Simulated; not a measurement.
# Os4P8, PBE: a self-consistent calculation at fixed positions

Program: an electronic-structure code (development build), plane waves with its own PAW datasets. The cell is disordered. It was generated, and needn't be a real material.

## Input

Lengths are in Å, energies in eV and positions fractional. Keys for the starting density, mixing and convergence are left out.

```yaml
crystal:
  lattice:
    - [5.471544, -0.413984, -0.419453]
    - [-0.273879, 6.545857, -0.568876]
    - [-0.848936, 0.389962, 5.465883]
  atoms:
    - { symbol: Os, position: [0.654141, 0.137601, 0.294894] }
    - { symbol: Os, position: [0.833552, 0.860382, 0.67536] }
    - { symbol: Os, position: [0.469356, 0.566376, 0.805492] }
    - { symbol: Os, position: [0.302014, 0.913443, 0.529656] }
    - { symbol: P, position: [0.033417, 0.103951, 0.095026] }
    - { symbol: P, position: [0.609728, 0.554628, 0.285242] }
    - { symbol: P, position: [0.299771, 0.329697, 0.40398] }
    - { symbol: P, position: [0.028762, 0.556766, 0.507305] }
    - { symbol: P, position: [0.310579, 0.876897, 0.00318] }
    - { symbol: P, position: [0.083321, 0.226339, 0.708677] }
    - { symbol: P, position: [0.935808, 0.748163, 0.141282] }
    - { symbol: P, position: [0.668917, 0.227612, 0.766105] }
kpoints:
  mp_grid: { grid: [4, 3, 4], shift: [0.5, 0.0, 0.0] }
magnetization:
  spin_polarized: false
scf:
  occupations: { method: fermi_dirac }
  lower_state_search: "off"
hamiltonian:
  pseudopotentials: { kind: paw }
  xc: pbe
basis:
  ecutwfc: 420
```

## Result

- Free energy: -51575.0885 eV per cell, -4297.9240 eV per atom (its zero depends on the PAW datasets)
- Energy extrapolated to zero smearing: -51574.9356 eV per cell
- Valence electrons: 104
- k-points at the start of the run: 24
- Spin: not polarised

Electrons near each atom are the smooth valence density's integral over a sphere (radii in Å: Os 1.40, P 1.39). The spheres may overlap, only waves up to 11 Å⁻¹ are summed, and the values aren't ionic charges.

| Atom | Electrons |
|---|---|
| Os 1 | 14.64 |
| Os 2 | 14.70 |
| Os 3 | 14.70 |
| Os 4 | 14.68 |
| P 5 | 4.85 |
| P 6 | 4.64 |
| P 7 | 4.92 |
| P 8 | 4.85 |
| P 9 | 4.60 |
| P 10 | 4.79 |
| P 11 | 4.70 |
| P 12 | 4.54 |

Long-wave Fourier components of the smooth valence density, as the integral over the cell of the density times exp(-iG·r), in electrons:

| h k l | d, Å | Re | Im |
|---|---|---|---|
| 0 1 0 | 6.532 | 14.9 | 8.77 |
| 0 0 1 | 5.390 | -17.2 | 10.8 |
| 1 0 0 | 5.317 | -11.6 | 4.16 |
| 1 -1 0 | 4.377 | 3.57 | 0.04 |
| 1 0 -1 | 4.327 | -4.63 | 3.14 |
| 0 1 -1 | 4.232 | 5.21 | 3.81 |
| 0 1 1 | 4.087 | -26.5 | -8.26 |
| 1 1 0 | 3.909 | 12.5 | 6.05 |
| 1 -1 -1 | 3.721 | 16.7 | -14.3 |
| 1 1 -1 | 3.504 | 1.71 | -6.36 |
| 1 0 1 | 3.406 | 3.02 | 3.12 |
| 0 2 0 | 3.266 | 4.55 | -0.68 |
| 1 -1 1 | 3.147 | 1.31 | 23.8 |
| 1 -2 0 | 2.938 | -17.3 | -17.7 |

This state isn't known to be the ground state.
